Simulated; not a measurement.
# Nd4Pb2Zn10, PBE: a self-consistent calculation at fixed positions

Program: an electronic-structure code (development build), plane waves with its own PAW datasets. The cell is disordered. It was generated, and needn't be a real material.

## Input

Lengths are in Å, energies in eV and positions fractional. Keys for the starting density, mixing and convergence are left out.

```yaml
crystal:
  lattice:
    - [6.818234, -1.427988, 1.104647]
    - [3.733964, 6.732509, 0.923102]
    - [1.321691, 2.086056, 7.393804]
  atoms:
    - { symbol: Nd, position: [0.006597, 0.09175, 0.494532] }
    - { symbol: Nd, position: [0.390494, 0.729821, 0.739737] }
    - { symbol: Nd, position: [0.23779, 0.683706, 0.36787] }
    - { symbol: Nd, position: [0.677045, 0.986463, 0.927202] }
    - { symbol: Pb, position: [0.545441, 0.092006, 0.398153] }
    - { symbol: Pb, position: [0.052026, 0.493689, 0.867392] }
    - { symbol: Zn, position: [0.239567, 0.990986, 0.96591] }
    - { symbol: Zn, position: [0.697169, 0.392862, 0.967192] }
    - { symbol: Zn, position: [0.670368, 0.736711, 0.350218] }
    - { symbol: Zn, position: [0.822531, 0.756776, 0.600916] }
    - { symbol: Zn, position: [0.193974, 0.279303, 0.651778] }
    - { symbol: Zn, position: [0.309754, 0.172363, 0.138699] }
    - { symbol: Zn, position: [0.903327, 0.03792, 0.173627] }
    - { symbol: Zn, position: [0.546284, 0.328581, 0.56678] }
    - { symbol: Zn, position: [0.824794, 0.426869, 0.622914] }
    - { symbol: Zn, position: [0.968177, 0.536719, 0.203038] }
kpoints:
  mp_grid: { grid: [3, 3, 3], shift: [0.0, 0.5, 0.5] }
magnetization:
  spin_polarized: false
scf:
  occupations: { method: fermi_dirac }
  lower_state_search: "off"
hamiltonian:
  pseudopotentials: { kind: paw }
  xc: pbe
basis:
  ecutwfc: 420
```

## Result

- Free energy: -86319.3870 eV per cell, -5394.9617 eV per atom (its zero depends on the PAW datasets)
- Energy extrapolated to zero smearing: -86318.0825 eV per cell
- Valence electrons: 204
- k-points at the start of the run: 14
- Spin: not polarised

Electrons near each atom are the smooth valence density's integral over a sphere (radii in Å: Nd 1.40, Pb 1.40, Zn 1.40). The spheres may overlap, only waves up to 11 Å⁻¹ are summed, and the values aren't ionic charges.

| Atom | Electrons |
|---|---|
| Nd 1 | 11.62 |
| Nd 2 | 11.59 |
| Nd 3 | 11.57 |
| Nd 4 | 11.51 |
| Pb 5 | 12.20 |
| Pb 6 | 12.23 |
| Zn 7 | 11.36 |
| Zn 8 | 11.21 |
| Zn 9 | 11.40 |
| Zn 10 | 11.48 |
| Zn 11 | 11.42 |
| Zn 12 | 11.24 |
| Zn 13 | 11.33 |
| Zn 14 | 11.34 |
| Zn 15 | 11.47 |
| Zn 16 | 11.15 |

Long-wave Fourier components of the smooth valence density, as its integral over the cell times exp(-iG·r), in electrons:

| h k l | d, Å | Re | Im |
|---|---|---|---|
| 0 0 1 | 6.972 | -14.4 | 4.25 |
| 0 1 0 | 6.829 | 3.34 | -9.68 |
| 1 0 0 | 6.636 | 8.96 | 10.3 |
| 0 1 1 | 6.185 | 13.0 | -25.4 |
| 1 1 1 | 5.549 | 8.54 | -4.81 |
| 1 1 0 | 5.412 | -19.9 | -6.49 |
| 1 0 1 | 5.205 | 7.08 | -11.8 |
| 1 0 -1 | 4.488 | 4.11 | -6.09 |
| 1 -1 0 | 4.297 | -6.51 | -9.10 |
| 0 1 -1 | 4.156 | 3.35 | 12.9 |
| 1 -1 -1 | 3.916 | -12.4 | -1.43 |
| 1 2 1 | 3.755 | -2.76 | -5.66 |
| 1 1 2 | 3.728 | 8.77 | 3.52 |
| 0 1 2 | 3.727 | -9.70 | -12.4 |

This state isn't known to be the ground state.
